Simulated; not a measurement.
# Ge3Ir3Mn3, PBE: a self-consistent calculation at fixed positions

Program: an electronic-structure code (development build), plane waves with its own PAW datasets. The cell is a known structure type with other elements put in, at an estimated volume. It was generated, and needn't be a real material.

## Input

Lengths are in Å, energies in eV and positions fractional. Keys for the starting density, mixing and convergence are left out.

```yaml
crystal:
  lattice:
    - [3.277741, 5.677211, 0.0]
    - [-3.277741, 5.677211, 0.0]
    - [0.0, 0.0, 3.532002]
  atoms:
    - { symbol: Ge, position: [0.3333, 0.3334, 0.0] }
    - { symbol: Ge, position: [0.6667, 0.6666, 0.0] }
    - { symbol: Ge, position: [0.0, 0.0, 0.5] }
    - { symbol: Ir, position: [0.2589, 0.7411, 0.0] }
    - { symbol: Ir, position: [0.7411, 0.0, 0.0] }
    - { symbol: Ir, position: [0.0, 0.2589, 0.0] }
    - { symbol: Mn, position: [0.5914, 0.4086, 0.5] }
    - { symbol: Mn, position: [0.4086, 0.0, 0.5] }
    - { symbol: Mn, position: [0.0, 0.5914, 0.5] }
kpoints:
  mp_grid: { grid: [3, 3, 5], shift: [0.0, 0.0, 0.0] }
magnetization:
  spin_polarized: false
scf:
  occupations: { method: gaussian, width: 0.2319 }
  lower_state_search: "off"
hamiltonian:
  pseudopotentials: { kind: paw }
  xc: pbe
basis:
  ecutwfc: 420
```

## Result

- Free energy: -60385.6103 eV per cell, -6709.5123 eV per atom (its zero depends on the PAW datasets)
- Energy extrapolated to zero smearing: -60385.3539 eV per cell
- Valence electrons: 138
- k-points at the start of the run: 12
- Spin: not polarised

Electrons near each atom are the smooth valence density's integral over a sphere (radii in Å: Ge 1.40, Ir 1.40, Mn 1.40). The spheres may overlap, only waves up to 11 Å⁻¹ are summed, and the values aren't ionic charges.

| Atom | Electrons |
|---|---|
| Ge 1 | 13.45 |
| Ge 2 | 13.45 |
| Ge 3 | 13.85 |
| Ir 4 | 16.19 |
| Ir 5 | 16.19 |
| Ir 6 | 16.19 |
| Mn 7 | 14.40 |
| Mn 8 | 14.40 |
| Mn 9 | 14.40 |

Long-wave Fourier components of the smooth valence density, as the integral over the cell of the density times exp(-iG·r), in electrons:

| h k l | d, Å | Re | Im |
|---|---|---|---|
| 0 1 0 | 5.677 | 3.78 | 0.00 |
| 1 0 0 | 5.677 | 3.79 | 0.00 |
| 1 1 0 | 5.677 | 3.79 | 0.00 |
| 0 0 1 | 3.532 | 10.7 | 0.00 |
| 1 2 0 | 3.278 | 4.47 | 0.91 |
| 1 -1 0 | 3.278 | 4.47 | 0.91 |
| 2 1 0 | 3.278 | 4.47 | -0.91 |
| 0 1 1 | 2.999 | -3.49 | 0.00 |
| 0 1 -1 | 2.999 | -3.49 | 0.00 |
| 1 0 1 | 2.999 | -3.48 | 0.00 |
| 1 0 -1 | 2.999 | -3.48 | 0.00 |
| 1 1 1 | 2.999 | -3.48 | 0.00 |
| 1 1 -1 | 2.999 | -3.48 | 0.00 |
| 0 2 0 | 2.839 | 8.93 | 0.00 |

This state isn't known to be the ground state. Spin polarisation was switched off, and a magnetic state may lie much lower.
